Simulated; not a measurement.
# PbVO3, PBE: a self-consistent calculation at fixed positions

Program: an electronic-structure code (development build), plane waves with its own PAW datasets. The cell matches entry 4004041 of the Crystallography Open Database, at 1.013 times its volume per atom.

## Input

Lengths are in Å, energies in eV and positions fractional. Keys for the starting density, mixing and convergence are left out.

```yaml
crystal:
  lattice:
    - [3.819401, 0.0, 0.0]
    - [0.0, 3.819401, 0.0]
    - [0.0, 0.0, 4.669588]
  atoms:
    - { symbol: Pb, position: [0.0, 0.0, 0.0] }
    - { symbol: V, position: [0.5, 0.5, 0.5677] }
    - { symbol: O, position: [0.5, 0.5, 0.2087] }
    - { symbol: O, position: [0.5, 0.0, 0.6919] }
    - { symbol: O, position: [0.0, 0.5, 0.6919] }
kpoints:
  mp_grid: { grid: [5, 5, 4], shift: [0.0, 0.0, 0.0] }
magnetization:
  spin_polarized: false
scf:
  occupations: { method: fermi_dirac }
  lower_state_search: "off"
hamiltonian:
  pseudopotentials: { kind: paw }
  xc: pbe
basis:
  ecutwfc: 420
```

## Result

- Free energy: -16522.8995 eV per cell, -3304.5799 eV per atom (its zero depends on the PAW datasets)
- Energy extrapolated to zero smearing: -16522.8406 eV per cell
- Valence electrons: 45
- k-points at the start of the run: 18
- Spin: not polarised

Electrons near each atom are the smooth valence density's integral over a sphere (radii in Å: Pb 1.40, V 1.40, O 0.95). The spheres may overlap, only waves up to 11 Å⁻¹ are summed, and the values aren't ionic charges.

| Atom | Electrons |
|---|---|
| Pb 1 | 11.92 |
| V 2 | 13.35 |
| O 3 | 5.68 |
| O 4 | 5.69 |
| O 5 | 5.69 |

Long-wave Fourier components of the smooth valence density, as its integral over the cell times exp(-iG·r), in electrons:

| h k l | d, Å | Re | Im |
|---|---|---|---|
| 0 0 1 | 4.670 | -1.62 | 9.09 |
| 0 1 0 | 3.819 | -5.31 | 0.00 |
| 1 0 0 | 3.819 | -5.31 | 0.00 |
| 0 1 1 | 2.956 | 13.7 | 0.91 |
| 0 1 -1 | 2.956 | 13.7 | -0.91 |
| 1 0 1 | 2.956 | 13.7 | 0.91 |
| 1 0 -1 | 2.956 | 13.7 | -0.91 |
| 1 1 0 | 2.701 | 10.0 | 0.00 |
| 1 -1 0 | 2.701 | 10.0 | 0.00 |
| 1 1 1 | 2.338 | 2.92 | -7.66 |
| 1 1 -1 | 2.338 | 2.92 | 7.66 |
| 1 -1 1 | 2.338 | 2.92 | -7.66 |
| 1 -1 -1 | 2.338 | 2.92 | 7.66 |
| 0 0 2 | 2.335 | 1.35 | -11.8 |

This state isn't known to be the ground state.
